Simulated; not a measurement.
# Hf2Te8, r2SCAN: a self-consistent calculation at fixed positions

Program: an electronic-structure code (development build), plane waves with its own PAW datasets. The cell is a known structure type with other elements put in, then strained and with its atoms displaced. It was generated, and needn't be a real material.

## Input

Lengths are in Å, energies in eV and positions fractional. Keys for the starting density, mixing and convergence are left out.

```yaml
crystal:
  lattice:
    - [6.570829, -0.0088, 0.036113]
    - [-0.010261, 7.864012, 0.058852]
    - [-2.068176, 0.049568, 6.178847]
  atoms:
    - { symbol: Hf, position: [0.503996, 0.341751, 0.244695] }
    - { symbol: Hf, position: [0.495856, 0.65529, 0.74567] }
    - { symbol: Te, position: [0.248232, 0.621651, 0.999546] }
    - { symbol: Te, position: [0.727775, 0.610419, 0.47286] }
    - { symbol: Te, position: [0.749383, 0.395631, 0.995519] }
    - { symbol: Te, position: [0.246794, 0.380592, 0.505915] }
    - { symbol: Te, position: [0.247977, 0.123142, 0.032641] }
    - { symbol: Te, position: [0.78055, 0.12747, 0.475355] }
    - { symbol: Te, position: [0.800879, 0.851914, 0.043044] }
    - { symbol: Te, position: [0.23869, 0.881756, 0.501357] }
kpoints:
  mp_grid: { grid: [3, 3, 3], shift: [0.5, 0.0, 0.0] }
magnetization:
  spin_polarized: false
scf:
  occupations: { method: gaussian, width: 0.0151 }
  lower_state_search: "off"
hamiltonian:
  pseudopotentials: { kind: paw }
  xc: r2scan
basis:
  ecutwfc: 500
```

## Result

- Free energy: -87424.8299 eV per cell, -8742.4830 eV per atom (its zero depends on the PAW datasets)
- Energy extrapolated to zero smearing: -87424.8293 eV per cell
- Valence electrons: 180
- k-points at the start of the run: 14
- Spin: not polarised

Electrons near each atom are the smooth valence density's integral over a sphere (radii in Å: Hf 1.40, Te 1.40). The spheres may overlap, only waves up to 11 Å⁻¹ are summed, and the values aren't ionic charges.

| Atom | Electrons |
|---|---|
| Hf 1 | 24.36 |
| Hf 2 | 24.18 |
| Te 3 | 14.12 |
| Te 4 | 14.15 |
| Te 5 | 14.16 |
| Te 6 | 14.09 |
| Te 7 | 14.11 |
| Te 8 | 14.07 |
| Te 9 | 13.97 |
| Te 10 | 14.06 |

Long-wave Fourier components of the smooth valence density, as its integral over the cell times exp(-iG·r), in electrons:

| h k l | d, Å | Re | Im |
|---|---|---|---|
| 0 1 0 | 7.863 | -30.7 | 1.19 |
| 1 0 0 | 6.242 | -39.9 | -1.12 |
| 0 0 1 | 6.190 | -0.30 | -9.93 |
| 1 0 -1 | 5.300 | -4.05 | 1.01 |
| 0 1 1 | 4.900 | -37.4 | -2.37 |
| 1 1 0 | 4.894 | 29.9 | -2.76 |
| 1 -1 0 | 4.884 | 30.3 | -4.86 |
| 0 1 -1 | 4.828 | 32.7 | 6.54 |
| 1 -1 -1 | 4.417 | 37.5 | -3.14 |
| 1 1 -1 | 4.372 | -37.7 | 1.08 |
| 0 2 0 | 3.932 | -11.8 | -1.02 |
| 1 0 1 | 3.837 | 7.30 | -1.13 |
| 1 1 1 | 3.463 | 28.3 | 6.88 |
| 1 -1 1 | 3.434 | -31.3 | -11.3 |

This state isn't known to be the ground state.
